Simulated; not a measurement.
# S8Mg2Sc4, a composed functional: a self-consistent calculation at fixed positions

Program: an electronic-structure code (development build), plane waves with its own PAW datasets. The cell is a known structure type with other elements put in, at an estimated volume, with no exact symmetry. It was generated, and needn't be a real material.

## Input

Lengths are in Å, energies in eV and positions fractional. Keys for the starting density, mixing and convergence are left out.

```yaml
crystal:
  lattice:
    - [0.01958722, 5.57895656, 5.42969809]
    - [5.65558567, 0.10022214, 5.34906418]
    - [5.7110644, 5.55380038, 0.04474341]
  atoms:
    - { symbol: S, position: [0.387723, 0.377827, 0.385485] }
    - { symbol: S, position: [0.395888, 0.86622, 0.872163] }
    - { symbol: S, position: [0.375046, 0.381295, 0.856054] }
    - { symbol: S, position: [0.869805, 0.397098, 0.870375] }
    - { symbol: S, position: [0.855984, 0.377976, 0.382922] }
    - { symbol: S, position: [0.86916, 0.871644, 0.873192] }
    - { symbol: S, position: [0.389548, 0.854197, 0.380379] }
    - { symbol: S, position: [0.87518, 0.864613, 0.391478] }
    - { symbol: Mg, position: [0.984643, 0.017364, 0.996592] }
    - { symbol: Mg, position: [0.262564, 0.242861, 0.247518] }
    - { symbol: Sc, position: [0.625736, 0.624745, 0.620523] }
    - { symbol: Sc, position: [0.131985, 0.625495, 0.625922] }
    - { symbol: Sc, position: [0.623409, 0.629234, 0.118185] }
    - { symbol: Sc, position: [0.615842, 0.113419, 0.636341] }
kpoints:
  mp_grid: { grid: [3, 3, 3], shift: [0.5, 0.5, 0.0] }
magnetization:
  spin_polarized: false
scf:
  occupations: { method: fermi_dirac }
  lower_state_search: "off"
hamiltonian:
  pseudopotentials: { kind: paw }
  xc: { exchange: { b88: 0.89, rpbe: 0.11 }, correlation: pbesol }
basis:
  ecutwfc: 420
```

## Result

- Free energy: -19724.0840 eV per cell, -1408.8631 eV per atom (its zero depends on the PAW datasets)
- Energy extrapolated to zero smearing: -19724.0840 eV per cell
- Valence electrons: 112
- k-points at the start of the run: 14
- Spin: not polarised

Electrons near each atom are the smooth valence density's integral over a sphere (radii in Å: S 1.32, Mg 1.40, Sc 1.40). The spheres may overlap, only waves up to 11 Å⁻¹ are summed, and the values aren't ionic charges.

| Atom | Electrons |
|---|---|
| S 1 | 5.36 |
| S 2 | 5.38 |
| S 3 | 5.38 |
| S 4 | 5.39 |
| S 5 | 5.32 |
| S 6 | 5.36 |
| S 7 | 5.39 |
| S 8 | 5.35 |
| Mg 9 | 8.94 |
| Mg 10 | 8.89 |
| Sc 11 | 9.35 |
| Sc 12 | 9.36 |
| Sc 13 | 9.38 |
| Sc 14 | 9.39 |

Long-wave Fourier components of the smooth valence density, as its integral over the cell times exp(-iG·r), in electrons:

| h k l | d, Å | Re | Im |
|---|---|---|---|
| 1 1 1 | 6.432 | -6.10 | -6.17 |
| 1 0 0 | 6.404 | -7.43 | 6.31 |
| 0 0 1 | 6.358 | -5.09 | 6.57 |
| 0 1 0 | 6.276 | -5.03 | 5.68 |
| 0 1 1 | 5.673 | 0.39 | -1.21 |
| 1 0 1 | 5.515 | 0.66 | 1.50 |
| 1 1 0 | 5.366 | -1.03 | 0.12 |
| 1 1 2 | 3.981 | 15.8 | -1.36 |
| 1 -1 0 | 3.928 | 15.5 | 1.40 |
| 1 0 -1 | 3.912 | 15.5 | 0.96 |
| 2 1 1 | 3.891 | 15.6 | 2.05 |
| 1 2 1 | 3.885 | 15.6 | -1.19 |
| 0 1 -1 | 3.802 | 15.5 | -1.07 |
| 1 2 2 | 3.408 | 18.0 | -16.2 |

This state isn't known to be the ground state.
